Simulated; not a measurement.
# B2Na2P4K4, PBEsol: a self-consistent calculation at fixed positions

Program: an electronic-structure code (development build), plane waves with its own PAW datasets. The cell is strained, with displaced atoms. It was generated, and needn't be a real material.

## Input

Lengths are in Å, energies in eV and positions fractional. Keys for the starting density, mixing and convergence are left out.

```yaml
crystal:
  lattice:
    - [0.045486, 5.014566, 0.055479]
    - [6.34129, -2.450182, -0.009128]
    - [-0.072606, 2.391697, -10.676314]
  atoms:
    - { symbol: B, position: [0.504858, 0.995684, 0.005773] }
    - { symbol: Na, position: [0.281907, 0.46509, 0.863879] }
    - { symbol: Na, position: [0.678284, 0.529606, 0.11043] }
    - { symbol: P, position: [0.486911, 0.321134, 0.370595] }
    - { symbol: P, position: [0.508695, 0.684452, 0.630791] }
    - { symbol: K, position: [0.992112, 0.839245, 0.825568] }
    - { symbol: K, position: [0.035956, 0.158033, 0.171978] }
    - { symbol: B, position: [0.442085, 0.469392, 0.500607] }
    - { symbol: P, position: [0.343213, 0.779181, 0.095099] }
    - { symbol: P, position: [0.642398, 0.241217, 0.931516] }
    - { symbol: K, position: [0.178388, 0.777159, 0.416005] }
    - { symbol: K, position: [0.795947, 0.257346, 0.594557] }
kpoints:
  mp_grid: { grid: [4, 3, 2], shift: [0.0, 0.0, 0.0] }
magnetization:
  spin_polarized: false
scf:
  occupations: { method: fermi_dirac, width: 0.0179 }
  lower_state_search: "off"
hamiltonian:
  pseudopotentials: { kind: paw }
  xc: pbesol
basis:
  ecutwfc: 420
```

## Result

- Free energy: -12284.7537 eV per cell, -1023.7295 eV per atom (its zero depends on the PAW datasets)
- Energy extrapolated to zero smearing: -12284.7537 eV per cell
- Valence electrons: 80
- k-points at the start of the run: 14
- Spin: not polarised

Electrons near each atom are the smooth valence density's integral over a sphere (radii in Å: B 1.15, Na 1.40, P 1.39, K 1.40). The spheres may overlap, only waves up to 11 Å⁻¹ are summed, and the values aren't ionic charges.

| Atom | Electrons |
|---|---|
| B 1 | 3.19 |
| Na 2 | 8.27 |
| Na 3 | 8.33 |
| P 4 | 4.75 |
| P 5 | 4.46 |
| K 6 | 7.81 |
| K 7 | 7.82 |
| B 8 | 2.98 |
| P 9 | 4.79 |
| P 10 | 4.72 |
| K 11 | 7.82 |
| K 12 | 7.83 |

Long-wave Fourier components of the smooth valence density, as its integral over the cell times exp(-iG·r), in electrons:

| h k l | d, Å | Re | Im |
|---|---|---|---|
| 0 0 1 | 10.702 | 7.59 | 0.81 |
| 0 1 0 | 6.363 | -9.39 | -0.69 |
| 0 1 -1 | 5.497 | 1.86 | 1.95 |
| 0 1 1 | 5.442 | -2.85 | -2.25 |
| 0 0 2 | 5.351 | 6.57 | -1.37 |
| 1 0 0 | 4.608 | -1.90 | -2.40 |
| 1 0 1 | 4.561 | -1.82 | 1.63 |
| 1 -1 0 | 4.546 | 1.58 | -2.34 |
| 1 -1 1 | 4.516 | 2.20 | -1.16 |
| 0 1 -2 | 4.119 | 3.08 | -0.72 |
| 0 1 2 | 4.072 | -9.53 | 0.18 |
| 1 0 -1 | 3.966 | -0.06 | -0.37 |
| 1 -1 -1 | 3.916 | 13.9 | 2.34 |
| 1 0 2 | 3.877 | 8.74 | 4.90 |

This state isn't known to be the ground state.
